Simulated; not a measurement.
# Eu2N2, PBE +U: a self-consistent calculation at fixed positions

Program: an electronic-structure code (development build), plane waves with its own PAW datasets. The cell is a known structure type with other elements put in, at an estimated volume. It was generated, and needn't be a real material.

## Input

Lengths are in Å, energies in eV and positions fractional. Keys for the starting density, mixing and convergence are left out.

```yaml
crystal:
  lattice:
    - [4.99825402, 2.49912701, 2.49912701]
    - [2.49912701, 4.99825402, 2.49912701]
    - [2.49912701, 2.49912701, 4.99825402]
  symmetry: { detect: false, time_reversal: true }
  atoms:
    - { symbol: Eu, position: [0.0, 0.0, 0.0], spin: 6.0 }
    - { symbol: Eu, position: [0.5, 0.5, 0.5], spin: 6.0 }
    - { symbol: "N", position: [0.25, 0.25, 0.25] }
    - { symbol: "N", position: [0.75, 0.75, 0.75] }
kpoints:
  mp_grid: { grid: [6, 6, 6], shift: [0.0, 0.0, 0.0] }
magnetization:
  spin_polarized: true
scf:
  occupations: { method: gaussian, width: 0.0996 }
hamiltonian:
  pseudopotentials: { kind: paw }
  xc: pbe
  hubbard:
    projectors: all-electron-ortho-atomic
    sites: [{ species: Eu, l: f, u_eff: 4.93 }]
basis:
  ecutwfc: 420
```

## Result

- Free energy: -18302.9829 eV per cell, -4575.7457 eV per atom (its zero depends on the PAW datasets)
- Energy extrapolated to zero smearing: -18302.9821 eV per cell
- Valence electrons: 44
- k-points at the start of the run: 112
- Spin: collinear
- Total spin moment of the cell: about 12.0 μB

Electrons near each atom are the smooth valence density's integral over a sphere (radii in Å: Eu 1.40, N 1.02). The spheres may overlap, only waves up to 11 Å⁻¹ are summed, and the values aren't ionic charges. The spin moments are the program's own, from other spheres that don't overlap.

| Atom | Electrons | Spin moment, μB |
|---|---|---|
| Eu 1 | 14.79 | 5.99 |
| Eu 2 | 14.79 | 5.99 |
| N 3 | 4.80 | -0.20 |
| N 4 | 4.80 | -0.20 |

Long-wave Fourier components of the smooth valence density, as its integral over the cell times exp(-iG·r), in electrons:

| h k l | d, Å | Re | Im |
|---|---|---|---|
| 2 2 2 | 2.886 | 11.7 | 0.00 |
| 0 1 1 | 2.886 | 11.7 | 0.00 |
| 1 1 0 | 2.886 | 11.7 | 0.00 |
| 1 0 1 | 2.886 | 11.7 | 0.00 |
| 1 2 1 | 2.499 | 21.7 | 0.00 |
| 1 1 2 | 2.499 | 21.7 | 0.00 |
| 2 1 1 | 2.499 | 21.7 | 0.00 |
| 2 3 3 | 1.767 | 12.3 | 0.00 |
| 3 3 2 | 1.767 | 12.3 | 0.00 |
| 0 1 -1 | 1.767 | 12.3 | 0.00 |
| 1 -1 0 | 1.767 | 12.3 | 0.00 |
| 1 0 -1 | 1.767 | 12.3 | 0.00 |
| 3 2 3 | 1.767 | 12.3 | 0.00 |
| 0 2 1 | 1.690 | 0.02 | 0.00 |

This state isn't known to be the ground state.
